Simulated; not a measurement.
# Se4Rh2NiH3LiEu, a composed functional: a self-consistent calculation at fixed positions

Program: an electronic-structure code (development build), plane waves with its own PAW datasets. The cell is a stack of two films. It was generated, and needn't be a real material.

## Input

Lengths are in Å, energies in eV and positions fractional. Keys for the starting density, mixing and convergence are left out.

```yaml
crystal:
  lattice:
    - [5.063937, -0.01742, -0.000652]
    - [-0.501592, -3.597398, -0.006906]
    - [-0.001257, 0.018837, 9.766024]
  atoms:
    - { symbol: Se, position: [0.991138, 0.627071, 0.265229] }
    - { symbol: Se, position: [0.477792, 0.377616, 0.203797] }
    - { symbol: Se, position: [0.256639, 0.261211, 0.588943] }
    - { symbol: Se, position: [0.699579, 0.980858, 0.55965] }
    - { symbol: Rh, position: [0.103733, 0.183088, 0.094524] }
    - { symbol: Rh, position: [0.365842, 0.82425, 0.380556] }
    - { symbol: Ni, position: [0.975718, 0.628212, 0.572803] }
    - { symbol: H, position: [0.399559, 0.541678, 0.770564] }
    - { symbol: H, position: [0.396389, 0.044421, 0.921834] }
    - { symbol: H, position: [0.899215, 0.547893, 0.919671] }
    - { symbol: Li, position: [0.394226, 0.536094, 0.920428] }
    - { symbol: Eu, position: [0.894912, 0.040599, 0.772233] }
kpoints:
  mp_grid: { grid: [4, 5, 2], shift: [0.0, 0.5, 0.0] }
magnetization:
  spin_polarized: false
scf:
  occupations: { method: fermi_dirac, width: 0.1065 }
  lower_state_search: "off"
hamiltonian:
  pseudopotentials: { kind: paw }
  xc:
    exchange: { pbe: { weight: 1.0, kappa: 1.07, mu: 0.1927 } }
    correlation: pbe
basis:
  ecutwfc: 420
```

## Result

- Free energy: -49415.0902 eV per cell, -4117.9242 eV per atom (its zero depends on the PAW datasets)
- Energy extrapolated to zero smearing: -49414.6257 eV per cell
- Valence electrons: 139
- k-points at the start of the run: 22
- Spin: not polarised

Electrons near each atom are the smooth valence density's integral over a sphere (radii in Å: Se 1.40, Rh 1.40, Ni 1.38, H 0.66, Li 1.40, Eu 1.40). The spheres may overlap, only waves up to 11 Å⁻¹ are summed, and the values aren't ionic charges.

| Atom | Electrons |
|---|---|
| Se 1 | 15.28 |
| Se 2 | 15.27 |
| Se 3 | 15.46 |
| Se 4 | 15.85 |
| Rh 5 | 16.35 |
| Rh 6 | 16.50 |
| Ni 7 | 18.62 |
| H 8 | 0.62 |
| H 9 | 0.60 |
| H 10 | 0.61 |
| Li 11 | 3.20 |
| Eu 12 | 15.18 |

Long-wave Fourier components of the smooth valence density, as its integral over the cell times exp(-iG·r), in electrons:

| h k l | d, Å | Re | Im |
|---|---|---|---|
| 0 0 1 | 9.766 | -31.9 | -9.60 |
| 1 0 0 | 5.018 | 21.0 | -12.4 |
| 0 0 2 | 4.883 | -4.18 | -30.7 |
| 1 0 -1 | 4.465 | 18.4 | -16.0 |
| 1 0 1 | 4.462 | -17.1 | 9.99 |
| 0 1 0 | 3.599 | 2.36 | -2.05 |
| 1 0 -2 | 3.501 | -0.92 | 10.9 |
| 1 0 2 | 3.498 | -2.18 | -20.7 |
| 0 1 -1 | 3.381 | -8.11 | -38.0 |
| 0 1 1 | 3.373 | 1.80 | -2.60 |
| 0 0 3 | 3.255 | -11.2 | 27.0 |
| 1 -1 0 | 3.131 | 8.57 | 1.88 |
| 1 -1 1 | 2.984 | 2.49 | 10.7 |
| 1 -1 -1 | 2.979 | 36.1 | -6.06 |

This state isn't known to be the ground state.
